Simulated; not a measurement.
# Mn2Br5ClCs2, PBEsol with spin-orbit coupling: a self-consistent calculation at fixed positions

Program: an electronic-structure code (development build), plane waves with its own PAW datasets. The cell is a crystal's, with a point defect. It was generated, and needn't be a real material.

## Input

Lengths are in Å, energies in eV and positions fractional. Keys for the starting density, mixing and convergence are left out.

```yaml
crystal:
  lattice:
    - [3.825142, 6.70309, -0.049344]
    - [-3.884449, 6.737331, -0.155208]
    - [0.090592, -0.101061, 6.376825]
  atoms:
    - { symbol: Mn, position: [0.019224, 0.968277, 0.01988] }
    - { symbol: Mn, position: [0.954209, 0.017032, 0.508003] }
    - { symbol: Br, position: [0.155042, 0.157831, 0.281565] }
    - { symbol: Br, position: [0.862145, 0.305659, 0.75807] }
    - { symbol: Br, position: [0.69607, 0.161023, 0.282049] }
    - { symbol: Br, position: [0.837504, 0.824203, 0.80782] }
    - { symbol: Cl, position: [0.12202, 0.725624, 0.242437] }
    - { symbol: Br, position: [0.288678, 0.850466, 0.783621] }
    - { symbol: Cs, position: [0.325044, 0.343126, 0.739049] }
    - { symbol: Cs, position: [0.649312, 0.661577, 0.246118] }
kpoints:
  mp_grid: { grid: [3, 3, 3], shift: [0.5, 0.0, 0.0] }
magnetization:
  noncollinear: true
  spin_orbit: true
scf:
  occupations: { method: cold, width: 0.0524 }
hamiltonian:
  pseudopotentials: { kind: paw_fr }
  xc: pbesol
basis:
  ecutwfc: 420
```

## Result

- Free energy: -33669.6809 eV per cell, -3366.9681 eV per atom (its zero depends on the PAW datasets)
- Energy extrapolated to zero smearing: -33669.6825 eV per cell
- Valence electrons: 90
- k-points at the start of the run: 14
- Spin: spinor wavefunctions, with every site's spin moment under 0.01 μB

Electrons near each atom are the smooth valence density's integral over a sphere (radii in Å: Mn 1.40, Br 1.40, Cl 1.28, Cs 1.40). The spheres may overlap, only waves up to 11 Å⁻¹ are summed, and the values aren't ionic charges.

| Atom | Electrons |
|---|---|
| Mn 1 | 14.46 |
| Mn 2 | 14.31 |
| Br 3 | 6.03 |
| Br 4 | 6.07 |
| Br 5 | 6.18 |
| Br 6 | 6.04 |
| Cl 7 | 6.25 |
| Br 8 | 6.12 |
| Cs 9 | 6.67 |
| Cs 10 | 6.67 |

Long-wave Fourier components of the smooth valence density, as its integral over the cell times exp(-iG·r), in electrons:

| h k l | d, Å | Re | Im |
|---|---|---|---|
| 1 1 0 | 6.718 | 29.7 | 2.63 |
| 0 1 0 | 6.709 | 29.2 | 1.96 |
| 1 0 0 | 6.662 | 30.8 | 1.88 |
| 0 0 1 | 6.373 | 1.18 | -1.52 |
| 0 1 -1 | 4.715 | -3.26 | 10.6 |
| 1 1 -1 | 4.696 | 2.14 | 1.75 |
| 1 0 1 | 4.625 | 3.92 | -4.99 |
| 1 0 -1 | 4.585 | -1.46 | -3.52 |
| 1 1 1 | 4.554 | -2.08 | -3.57 |
| 0 1 1 | 4.532 | 3.36 | 6.02 |
| 1 2 0 | 3.886 | 23.6 | 4.65 |
| 2 1 0 | 3.858 | 23.7 | 4.94 |
| 1 -1 0 | 3.854 | 23.5 | -0.65 |
| 1 2 -1 | 3.380 | -4.19 | 2.88 |

A later search on this cell and these settings reached a state 447 meV per atom lower, so the state above isn't the ground state.
